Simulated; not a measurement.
# Li4Ga3AlGe4, PBE: a self-consistent calculation at fixed positions

Program: an electronic-structure code (development build), plane waves with its own PAW datasets. The cell is a crystal's, with a point defect. It was generated, and needn't be a real material.

## Input

Lengths are in Å, energies in eV and positions fractional. Keys for the starting density, mixing and convergence are left out.

```yaml
crystal:
  lattice:
    - [3.807979, -0.022904, 0.003664]
    - [-1.923825, 3.366869, 0.0004]
    - [0.015018, 0.010564, 15.657628]
  atoms:
    - { symbol: Li, position: [0.980857, 0.929305, 0.257916] }
    - { symbol: Li, position: [0.988704, 0.015625, 0.750011] }
    - { symbol: Ga, position: [0.284632, 0.672319, 0.15231] }
    - { symbol: Ga, position: [0.69023, 0.352514, 0.650625] }
    - { symbol: Ga, position: [0.358661, 0.637611, 0.356592] }
    - { symbol: Al, position: [0.673399, 0.341703, 0.860703] }
    - { symbol: Ge, position: [0.299811, 0.664631, 0.61766] }
    - { symbol: Ge, position: [0.74111, 0.333609, 0.113932] }
    - { symbol: Ge, position: [0.320824, 0.693227, 0.886141] }
    - { symbol: Ge, position: [0.689137, 0.373414, 0.394813] }
    - { symbol: Li, position: [0.984443, 0.966713, 0.000125] }
    - { symbol: Li, position: [0.006792, 0.958282, 0.495708] }
kpoints:
  mp_grid: { grid: [6, 5, 2], shift: [0.5, 0.5, 0.5] }
magnetization:
  spin_polarized: false
scf:
  occupations: { method: fermi_dirac }
  lower_state_search: "off"
hamiltonian:
  pseudopotentials: { kind: paw }
  xc: pbe
basis:
  ecutwfc: 420
```

## Result

- Free energy: -29881.8591 eV per cell, -2490.1549 eV per atom (its zero depends on the PAW datasets)
- Energy extrapolated to zero smearing: -29881.8109 eV per cell
- Valence electrons: 110
- k-points at the start of the run: 30
- Spin: not polarised

Electrons near each atom are the smooth valence density's integral over a sphere (radii in Å: Li 1.40, Ga 1.40, Al 1.40, Ge 1.40). The spheres may overlap, only waves up to 11 Å⁻¹ are summed, and the values aren't ionic charges.

| Atom | Electrons |
|---|---|
| Li 1 | 2.78 |
| Li 2 | 2.77 |
| Ga 3 | 12.76 |
| Ga 4 | 12.61 |
| Ga 5 | 12.61 |
| Al 6 | 2.61 |
| Ge 7 | 13.39 |
| Ge 8 | 13.56 |
| Ge 9 | 13.46 |
| Ge 10 | 13.45 |
| Li 11 | 2.66 |
| Li 12 | 2.68 |

Long-wave Fourier components of the smooth valence density, as its integral over the cell times exp(-iG·r), in electrons:

| h k l | d, Å | Re | Im |
|---|---|---|---|
| 0 0 1 | 15.658 | -6.63 | -7.17 |
| 0 0 2 | 7.829 | -3.07 | -8.71 |
| 0 0 3 | 5.219 | 7.89 | -5.18 |
| 0 0 4 | 3.914 | -60.0 | 10.8 |
| 0 1 0 | 3.355 | -30.8 | 11.4 |
| 1 -1 0 | 3.329 | -33.7 | 5.77 |
| 1 0 0 | 3.295 | -16.2 | -5.99 |
| 0 1 1 | 3.282 | 5.02 | 9.71 |
| 0 1 -1 | 3.280 | 9.49 | -1.47 |
| 1 -1 1 | 3.257 | -4.97 | 7.40 |
| 1 -1 -1 | 3.255 | -3.10 | 3.67 |
| 1 0 1 | 3.226 | 9.99 | -3.89 |
| 1 0 -1 | 3.223 | 1.70 | -5.83 |
| 0 0 5 | 3.131 | 1.90 | 4.61 |

This state isn't known to be the ground state.
